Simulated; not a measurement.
# BaTiO2F, r2SCAN +U with spin-orbit coupling: a self-consistent calculation at fixed positions

Program: an electronic-structure code (development build), plane waves with its own PAW datasets. The cell is a crystal's, with a point defect. It was generated, and needn't be a real material.

## Input

Lengths are in Å, energies in eV and positions fractional. Keys for the starting density, mixing and convergence are left out.

```yaml
crystal:
  lattice:
    - [4.146295, -0.00049, 0.018512]
    - [-0.00049, 4.015349, -0.006305]
    - [0.01862, -0.006342, 4.205829]
  atoms:
    - { symbol: Ba, position: [0.992446, 0.981171, 0.014627] }
    - { symbol: Ti, position: [0.486035, 0.481684, 0.508034], spin: 1, spin_axis: [-0.86456, -0.20422, 0.45916] }
    - { symbol: O, position: [0.527601, 0.523907, 0.019096] }
    - { symbol: O, position: [0.482385, 0.013209, 0.525495] }
    - { symbol: F, position: [0.004379, 0.504293, 0.484735] }
kpoints:
  mp_grid: { grid: [4, 5, 4], shift: [0.5, 0.0, 0.0] }
magnetization:
  noncollinear: true
  spin_orbit: true
scf:
  occupations: { method: fermi_dirac }
hamiltonian:
  pseudopotentials: { kind: paw_fr }
  xc: r2scan
  hubbard:
    projectors: all-electron-ortho-atomic
    sites: [{ species: Ti, l: d, u_eff: 5.83 }]
basis:
  ecutwfc: 500
```

## Result

- Free energy: -10406.7231 eV per cell, -2081.3446 eV per atom (its zero depends on the PAW datasets)
- Energy extrapolated to zero smearing: -10406.7231 eV per cell
- Valence electrons: 41
- k-points at the start of the run: 80
- Spin: spinor wavefunctions
- Total spin moment of the cell: about (-0.9, -0.2, 0.5) μB

Electrons near each atom are the smooth valence density's integral over a sphere (radii in Å: Ba 1.40, Ti 1.40, O 0.95, F 0.96). The spheres may overlap, only waves up to 11 Å⁻¹ are summed, and the values aren't ionic charges. The spin moments are the program's own, under a smooth weight round each atom that overlaps its neighbours', so an atom can show some of a neighbour's spin and they needn't add up to the total.

| Atom | Electrons | Spin moment (x, y, z), μB |
|---|---|---|
| Ba 1 | 7.38 | 0.00, 0.00, 0.00 |
| Ti 2 | 11.30 | -0.71, -0.17, 0.38 |
| O 3 | 5.73 | -0.07, -0.02, 0.04 |
| O 4 | 5.79 | -0.01, 0.00, 0.01 |
| F 5 | 6.81 | -0.09, -0.02, 0.05 |

Eigenvalues of the Hubbard occupation matrices (spin and orbital together):

- Ti 2 3d: 0.06 0.09 0.10 0.10 0.12 0.13 0.13 0.22 0.24 0.99

Long-wave Fourier components of the smooth valence density, as its integral over the cell times exp(-iG·r), in electrons:

| h k l | d, Å | Re | Im |
|---|---|---|---|
| 0 0 1 | 4.206 | -9.34 | -0.46 |
| 1 0 0 | 4.146 | -7.76 | -0.35 |
| 0 1 0 | 4.015 | -9.46 | 0.13 |
| 1 0 1 | 2.966 | 5.15 | 0.85 |
| 1 0 -1 | 2.940 | 4.65 | 3.58 |
| 0 1 -1 | 2.909 | 6.45 | 0.97 |
| 0 1 1 | 2.900 | 6.81 | 3.22 |
| 1 -1 0 | 2.885 | 4.82 | -1.41 |
| 1 1 0 | 2.884 | 4.35 | 0.69 |
| 1 -1 1 | 2.388 | 8.38 | 0.18 |
| 1 1 1 | 2.383 | 8.11 | -2.72 |
| 1 1 -1 | 2.374 | 8.30 | -1.79 |
| 1 -1 -1 | 2.370 | 8.12 | 1.13 |
| 0 0 2 | 2.103 | 16.7 | -1.74 |

This state isn't known to be the ground state.
